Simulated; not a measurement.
# Mg3Cd, a composed functional: a self-consistent calculation at fixed positions

Program: an electronic-structure code (development build), plane waves with its own PAW datasets. The cell is a crystal's, with a point defect. It was generated, and needn't be a real material.

## Input

Lengths are in Å, energies in eV and positions fractional. Keys for the starting density, mixing and convergence are left out.

```yaml
crystal:
  lattice:
    - [0.067421, 5.713038, 0.041975]
    - [-3.338344, -0.038932, 0.066876]
    - [-0.108575, 0.039345, 5.385262]
  atoms:
    - { symbol: Mg, position: [0.335492, 0.993394, 0.244532] }
    - { symbol: Mg, position: [0.853917, 0.511312, 0.240718] }
    - { symbol: Cd, position: [0.167117, 0.473184, 0.763401] }
    - { symbol: Mg, position: [0.657792, 0.012613, 0.754661] }
kpoints:
  mp_grid: { grid: [3, 5, 4], shift: [0.0, 0.0, 0.5] }
magnetization:
  spin_polarized: false
scf:
  occupations: { method: fermi_dirac, width: 0.1301 }
  lower_state_search: "off"
hamiltonian:
  pseudopotentials: { kind: paw }
  xc: { exchange: rpw86, correlation: vwn5 }
basis:
  ecutwfc: 420
```

## Result

- Free energy: -14194.9333 eV per cell, -3548.7333 eV per atom (its zero depends on the PAW datasets)
- Energy extrapolated to zero smearing: -14194.8787 eV per cell
- Valence electrons: 50
- k-points at the start of the run: 30
- Spin: not polarised

Electrons near each atom are the smooth valence density's integral over a sphere (radii in Å: Mg 1.40, Cd 1.40). The spheres may overlap, only waves up to 11 Å⁻¹ are summed, and the values aren't ionic charges.

| Atom | Electrons |
|---|---|
| Mg 1 | 8.80 |
| Mg 2 | 8.81 |
| Cd 3 | 18.73 |
| Mg 4 | 8.80 |

Long-wave Fourier components of the smooth valence density, as its integral over the cell times exp(-iG·r), in electrons:

| h k l | d, Å | Re | Im |
|---|---|---|---|
| 1 0 0 | 5.711 | 4.83 | -8.55 |
| 0 0 1 | 5.381 | 2.54 | 8.71 |
| 1 0 1 | 3.947 | 7.12 | 1.89 |
| 1 0 -1 | 3.887 | -5.73 | -3.49 |
| 0 1 0 | 3.336 | -6.84 | -2.18 |
| 1 -1 0 | 2.911 | -16.5 | 6.27 |
| 0 1 1 | 2.888 | 2.48 | -6.17 |
| 2 0 0 | 2.856 | -14.5 | -4.87 |
| 1 1 0 | 2.851 | -19.5 | 4.88 |
| 0 1 -1 | 2.785 | -4.47 | 5.62 |
| 0 0 2 | 2.691 | -32.3 | 1.23 |
| 1 -1 -1 | 2.590 | 26.7 | 1.53 |
| 1 1 1 | 2.564 | -26.7 | -2.78 |
| 2 0 1 | 2.539 | 27.4 | -4.20 |

This state isn't known to be the ground state.
